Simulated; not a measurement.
# HoTaCs2O6, r2SCAN: a self-consistent calculation at fixed positions

Program: an electronic-structure code (development build), plane waves with its own PAW datasets. The cell is a known structure type with other elements put in, at an estimated volume. It was generated, and needn't be a real material.

## Input

Lengths are in Å, energies in eV and positions fractional. Keys for the starting density, mixing and convergence are left out.

```yaml
crystal:
  lattice:
    - [0.0, 4.436143, 4.436143]
    - [4.436143, 0.0, 4.436143]
    - [4.436143, 4.436143, 0.0]
  atoms:
    - { symbol: Ho, position: [0.0, 0.0, 0.0] }
    - { symbol: Ta, position: [0.5, 0.5, 0.5] }
    - { symbol: Cs, position: [0.25, 0.25, 0.25] }
    - { symbol: Cs, position: [0.75, 0.75, 0.75] }
    - { symbol: O, position: [0.74, 0.26, 0.26] }
    - { symbol: O, position: [0.26, 0.74, 0.26] }
    - { symbol: O, position: [0.26, 0.74, 0.74] }
    - { symbol: O, position: [0.74, 0.26, 0.74] }
    - { symbol: O, position: [0.26, 0.26, 0.74] }
    - { symbol: O, position: [0.74, 0.74, 0.26] }
kpoints:
  mp_grid: { grid: [4, 4, 4], shift: [0.0, 0.0, 0.0] }
magnetization:
  spin_polarized: false
scf:
  occupations: { method: methfessel_paxton, width: 0.1277 }
hamiltonian:
  pseudopotentials: { kind: paw }
  xc: r2scan
basis:
  ecutwfc: 500
```

## Result

- Free energy: -36062.3880 eV per cell, -3606.2388 eV per atom (its zero depends on the PAW datasets)
- Energy extrapolated to zero smearing: -36062.3866 eV per cell
- Valence electrons: 88
- k-points at the start of the run: 36 (the crystal's symmetry wasn't imposed)
- Spin: not polarised

Electrons near each atom are the smooth valence density's integral over a sphere (radii in Å: Ho 1.40, Ta 1.40, Cs 1.40, O 0.95). The spheres may overlap, only waves up to 11 Å⁻¹ are summed, and the values aren't ionic charges.

| Atom | Electrons |
|---|---|
| Ho 1 | 18.78 |
| Ta 2 | 10.98 |
| Cs 3 | 6.73 |
| Cs 4 | 6.73 |
| O 5 | 5.58 |
| O 6 | 5.58 |
| O 7 | 5.58 |
| O 8 | 5.58 |
| O 9 | 5.58 |
| O 10 | 5.58 |

Long-wave Fourier components of the smooth valence density, as its integral over the cell times exp(-iG·r), in electrons:

| h k l | d, Å | Re | Im |
|---|---|---|---|
| 0 0 1 | 5.122 | 5.59 | 0.00 |
| 0 1 0 | 5.122 | 5.59 | 0.00 |
| 1 0 0 | 5.122 | 5.59 | 0.00 |
| 1 1 1 | 5.122 | 5.60 | 0.00 |
| 0 1 1 | 4.436 | 25.5 | 0.00 |
| 1 0 1 | 4.436 | 25.5 | 0.00 |
| 1 1 0 | 4.436 | 25.5 | 0.00 |
| 0 1 -1 | 3.137 | 17.8 | 0.00 |
| 1 0 -1 | 3.137 | 17.8 | 0.00 |
| 1 1 2 | 3.137 | 17.8 | 0.00 |
| 1 2 1 | 3.137 | 17.8 | 0.00 |
| 1 -1 0 | 3.137 | 17.8 | 0.00 |
| 2 1 1 | 3.137 | 17.8 | 0.00 |
| 0 1 2 | 2.675 | 7.33 | 0.00 |

This state isn't known to be the ground state.
